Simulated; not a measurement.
# Ir4Th2, r2SCAN: a self-consistent calculation at fixed positions

Program: an electronic-structure code (development build), plane waves with its own PAW datasets. The cell is a known structure type with other elements put in, then strained and with its atoms displaced. It was generated, and needn't be a real material.

## Input

Lengths are in Å, energies in eV and positions fractional. Keys for the starting density, mixing and convergence are left out.

```yaml
crystal:
  lattice:
    - [-0.041707, 3.922552, 3.988682]
    - [3.988185, -0.093368, 4.040343]
    - [3.895106, 3.881134, -0.000289]
  atoms:
    - { symbol: Ir, position: [0.652474, 0.65195, 0.626526] }
    - { symbol: Ir, position: [0.126559, 0.60029, 0.652448] }
    - { symbol: Ir, position: [0.621729, 0.611356, 0.109187] }
    - { symbol: Ir, position: [0.596356, 0.142114, 0.625777] }
    - { symbol: Th, position: [0.008959, 0.965574, 0.044719] }
    - { symbol: Th, position: [0.294817, 0.194526, 0.222337] }
kpoints:
  mp_grid: { grid: [4, 4, 4], shift: [0.0, 0.0, 0.5] }
magnetization:
  spin_polarized: false
scf:
  occupations: { method: fermi_dirac, width: 0.0292 }
  lower_state_search: "off"
hamiltonian:
  pseudopotentials: { kind: paw }
  xc: r2scan
basis:
  ecutwfc: 500
```

## Result

- Free energy: -74287.4680 eV per cell, -12381.2447 eV per atom (its zero depends on the PAW datasets)
- Energy extrapolated to zero smearing: -74287.4584 eV per cell
- Valence electrons: 92
- k-points at the start of the run: 32
- Spin: not polarised

Electrons near each atom are the smooth valence density's integral over a sphere (radii in Å: Ir 1.40, Th 1.40). The spheres may overlap, only waves up to 11 Å⁻¹ are summed, and the values aren't ionic charges.

| Atom | Electrons |
|---|---|
| Ir 1 | 16.07 |
| Ir 2 | 15.99 |
| Ir 3 | 16.03 |
| Ir 4 | 15.99 |
| Th 5 | 8.58 |
| Th 6 | 8.58 |

Long-wave Fourier components of the smooth valence density, as its integral over the cell times exp(-iG·r), in electrons:

| h k l | d, Å | Re | Im |
|---|---|---|---|
| 0 1 0 | 4.682 | -11.1 | 12.0 |
| 1 0 0 | 4.602 | -14.0 | 11.1 |
| 0 0 1 | 4.537 | -8.14 | 12.6 |
| 1 1 1 | 4.536 | -8.47 | -18.9 |
| 1 1 0 | 4.014 | -5.67 | 1.21 |
| 0 1 1 | 3.961 | -2.49 | -3.53 |
| 1 0 1 | 3.947 | 0.40 | -1.28 |
| 1 -1 0 | 2.844 | 6.24 | -4.69 |
| 1 2 1 | 2.837 | 6.71 | 11.2 |
| 0 1 -1 | 2.832 | 5.47 | 4.79 |
| 1 0 -1 | 2.802 | 5.76 | -1.34 |
| 2 1 1 | 2.796 | 6.93 | 8.67 |
| 1 1 2 | 2.749 | 6.26 | -0.78 |
| 1 2 0 | 2.439 | 15.2 | 9.91 |

This state isn't known to be the ground state.
